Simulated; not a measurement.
# Nb2N2, PBEsol with spin-orbit coupling: a self-consistent calculation at fixed positions

Program: an electronic-structure code (development build), plane waves with its own PAW datasets. The cell matches entry 1537803 of the Crystallography Open Database, at 1.273 times its volume per atom.

## Input

Lengths are in Å, energies in eV and positions fractional. Keys for the starting density, mixing and convergence are left out.

```yaml
crystal:
  lattice:
    - [2.371034, 4.742068, 2.371034]
    - [2.371034, 0.0, 2.371034]
    - [-2.371034, 0.0, 2.371034]
  atoms:
    - { symbol: Nb, position: [0.0, 0.0, 0.0], spin: 1, spin_axis: [-0.70711, 0.0, 0.70711] }
    - { symbol: Nb, position: [0.5, 0.0, 0.5], spin: 1, spin_axis: [-0.70711, 0.0, 0.70711] }
    - { symbol: "N", position: [0.0, 0.5, 0.5] }
    - { symbol: "N", position: [0.5, 0.5, 0.0] }
kpoints:
  mp_grid: { grid: [4, 7, 5], shift: [0.5, 0.0, 0.5] }
magnetization:
  noncollinear: true
  spin_orbit: true
scf:
  occupations: { method: gaussian, width: 0.0159 }
hamiltonian:
  pseudopotentials: { kind: paw_fr }
  xc: pbesol
basis:
  ecutwfc: 420
```

## Result

- Free energy: -9752.4257 eV per cell, -2438.1064 eV per atom (its zero depends on the PAW datasets)
- Energy extrapolated to zero smearing: -9752.4254 eV per cell
- Valence electrons: 36
- k-points at the start of the run: 42
- Spin: spinor wavefunctions
- Total spin moment of the cell: about (0.0, 0.0, 0.0) μB

Electrons near each atom are the smooth valence density's integral over a sphere (radii in Å: Nb 1.40, N 1.02). The spheres may overlap, only waves up to 11 Å⁻¹ are summed, and the values aren't ionic charges. The spin moments are the program's own, under a smooth weight round each atom that overlaps its neighbours', so an atom can show some of a neighbour's spin and they needn't add up to the total.

| Atom | Electrons | Spin moment (x, y, z), μB |
|---|---|---|
| Nb 1 | 11.14 | -0.01, 0.00, 0.01 |
| Nb 2 | 11.14 | -0.01, 0.00, 0.01 |
| N 3 | 4.76 | 0.00, 0.00, 0.00 |
| N 4 | 4.76 | 0.00, 0.00, 0.00 |

Long-wave Fourier components of the smooth valence density, as its integral over the cell times exp(-iG·r), in electrons:

| h k l | d, Å | Re | Im |
|---|---|---|---|
| 0 1 0 | 2.738 | 5.83 | 0.00 |
| 1 0 1 | 2.738 | 5.83 | 0.00 |
| 1 0 -1 | 2.738 | 5.83 | 0.00 |
| 2 1 0 | 2.738 | 5.83 | 0.00 |
| 1 1 1 | 2.371 | 15.1 | 0.00 |
| 1 1 -1 | 2.371 | 15.1 | 0.00 |
| 2 0 0 | 2.371 | 15.1 | 0.00 |
| 0 0 2 | 1.677 | 7.71 | 0.00 |
| 1 -1 1 | 1.677 | 7.72 | 0.00 |
| 1 -1 -1 | 1.677 | 7.72 | 0.00 |
| 2 2 0 | 1.677 | 7.73 | 0.00 |
| 3 1 1 | 1.677 | 7.72 | 0.00 |
| 3 1 -1 | 1.677 | 7.72 | 0.00 |
| 0 1 2 | 1.430 | 1.36 | 0.00 |

This state isn't known to be the ground state.
